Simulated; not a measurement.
# Nd2H2Ge2V2, PBE: a self-consistent calculation at fixed positions

Program: an electronic-structure code (development build), plane waves with its own PAW datasets. The cell is a known structure type with other elements put in, at an estimated volume. It was generated, and needn't be a real material.

## Input

Lengths are in Å, energies in eV and positions fractional. Keys for the starting density, mixing and convergence are left out.

```yaml
crystal:
  lattice:
    - [4.08738433, 0.0, 0.0]
    - [0.0, 4.08738433, 0.0]
    - [0.0, 0.0, 7.82572124]
  atoms:
    - { symbol: Nd, position: [0.25, 0.25, 0.6709], spin: 3.0 }
    - { symbol: Nd, position: [0.75, 0.75, 0.3291], spin: -3.0 }
    - { symbol: H, position: [0.25, 0.75, 0.5] }
    - { symbol: H, position: [0.75, 0.25, 0.5] }
    - { symbol: Ge, position: [0.25, 0.25, 0.1643] }
    - { symbol: Ge, position: [0.75, 0.75, 0.8357] }
    - { symbol: V, position: [0.75, 0.25, 0.0], spin: 2.0 }
    - { symbol: V, position: [0.25, 0.75, 0.0], spin: -2.0 }
kpoints:
  mp_grid: { grid: [5, 5, 3], shift: [0.0, 0.0, 0.5] }
magnetization:
  spin_polarized: true
scf:
  occupations: { method: fermi_dirac }
hamiltonian:
  pseudopotentials: { kind: paw }
  xc: pbe
basis:
  ecutwfc: 420
```

## Result

- Free energy: -29112.0274 eV per cell, -3639.0034 eV per atom (its zero depends on the PAW datasets)
- Energy extrapolated to zero smearing: -29111.8189 eV per cell
- Valence electrons: 84
- k-points at the start of the run: 38 (the crystal's symmetry wasn't imposed)
- Spin: collinear
- Total spin moment of the cell: about 0.0 μB

Electrons near each atom are the smooth valence density's integral over a sphere (radii in Å: Nd 1.40, H 0.66, Ge 1.40, V 1.40). The spheres may overlap, only waves up to 11 Å⁻¹ are summed, and the values aren't ionic charges. The spin moments are the program's own, from other spheres that don't overlap.

| Atom | Electrons | Spin moment, μB |
|---|---|---|
| Nd 1 | 11.55 | 3.12 |
| Nd 2 | 11.55 | -3.12 |
| H 3 | 0.65 | 0.00 |
| H 4 | 0.65 | 0.00 |
| Ge 5 | 13.44 | 0.02 |
| Ge 6 | 13.44 | -0.02 |
| V 7 | 12.44 | 0.00 |
| V 8 | 12.44 | 0.00 |

Long-wave Fourier components of the smooth valence density, as its integral over the cell times exp(-iG·r), in electrons:

| h k l | d, Å | Re | Im |
|---|---|---|---|
| 0 0 1 | 7.826 | 24.0 | 0.00 |
| 0 0 2 | 3.913 | 1.37 | 0.00 |
| 0 1 1 | 3.623 | -4.20 | -0.01 |
| 0 1 -1 | 3.623 | 4.20 | 0.01 |
| 1 0 1 | 3.623 | -4.20 | -0.01 |
| 1 0 -1 | 3.623 | 4.20 | 0.01 |
| 1 1 0 | 2.890 | -13.9 | 0.03 |
| 1 -1 0 | 2.890 | 13.9 | 0.00 |
| 0 1 2 | 2.826 | -26.7 | 0.01 |
| 0 1 -2 | 2.826 | 26.7 | -0.01 |
| 1 0 2 | 2.826 | -26.7 | 0.01 |
| 1 0 -2 | 2.826 | 26.7 | -0.01 |
| 1 1 1 | 2.711 | 10.1 | -0.01 |
| 1 1 -1 | 2.711 | 10.1 | -0.01 |

This state isn't known to be the ground state. An open f shell has many self-consistent states, and a run often ends in a higher one.
